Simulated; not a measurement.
# Sb3Hf2Cu, PBE: a self-consistent calculation at fixed positions

Program: an electronic-structure code (development build), plane waves with its own PAW datasets. The cell is a crystal's, with a point defect. It was generated, and needn't be a real material.

## Input

Lengths are in Å, energies in eV and positions fractional. Keys for the starting density, mixing and convergence are left out.

```yaml
crystal:
  lattice:
    - [3.948509, -0.005524, -0.011577]
    - [-0.005524, 3.845712, 0.013515]
    - [-0.025372, 0.029619, 8.881621]
  atoms:
    - { symbol: Sb, position: [0.515859, 0.509184, 0.995262] }
    - { symbol: Hf, position: [0.000272, 0.988195, 0.004333] }
    - { symbol: Hf, position: [0.005262, 0.491083, 0.730447] }
    - { symbol: Cu, position: [0.491178, 0.025881, 0.26524] }
    - { symbol: Sb, position: [0.988595, 0.493215, 0.394275] }
    - { symbol: Sb, position: [0.504498, 0.025002, 0.608038] }
kpoints:
  mp_grid: { grid: [5, 5, 2], shift: [0.0, 0.0, 0.5] }
magnetization:
  spin_polarized: false
scf:
  occupations: { method: fermi_dirac }
  lower_state_search: "off"
hamiltonian:
  pseudopotentials: { kind: paw }
  xc: pbe
basis:
  ecutwfc: 420
```

## Result

- Free energy: -57521.3522 eV per cell, -9586.8920 eV per atom (its zero depends on the PAW datasets)
- Energy extrapolated to zero smearing: -57521.2816 eV per cell
- Valence electrons: 116
- k-points at the start of the run: 25
- Spin: not polarised

Electrons near each atom are the smooth valence density's integral over a sphere (radii in Å: Sb 1.40, Hf 1.40, Cu 1.40). The spheres may overlap, only waves up to 11 Å⁻¹ are summed, and the values aren't ionic charges.

| Atom | Electrons |
|---|---|
| Sb 1 | 13.47 |
| Hf 2 | 24.10 |
| Hf 3 | 24.00 |
| Cu 4 | 18.29 |
| Sb 5 | 12.98 |
| Sb 6 | 13.17 |

Long-wave Fourier components of the smooth valence density, as its integral over the cell times exp(-iG·r), in electrons:

| h k l | d, Å | Re | Im |
|---|---|---|---|
| 0 0 1 | 8.881 | 11.9 | 6.08 |
| 0 0 2 | 4.441 | 0.81 | -2.50 |
| 1 0 0 | 3.948 | 13.5 | 0.56 |
| 0 1 0 | 3.846 | 5.09 | -3.73 |
| 1 0 -1 | 3.616 | 8.26 | -21.0 |
| 1 0 1 | 3.600 | 8.25 | 21.7 |
| 0 1 1 | 3.538 | 9.41 | -18.6 |
| 0 1 -1 | 3.520 | 10.8 | 26.5 |
| 0 0 3 | 2.961 | 43.8 | -2.77 |
| 1 0 -2 | 2.959 | 6.58 | -6.32 |
| 1 0 2 | 2.942 | 5.77 | 11.0 |
| 0 1 2 | 2.917 | 9.81 | -6.64 |
| 0 1 -2 | 2.897 | 11.2 | 15.8 |
| 1 -1 0 | 2.759 | -21.7 | -4.45 |

This state isn't known to be the ground state.
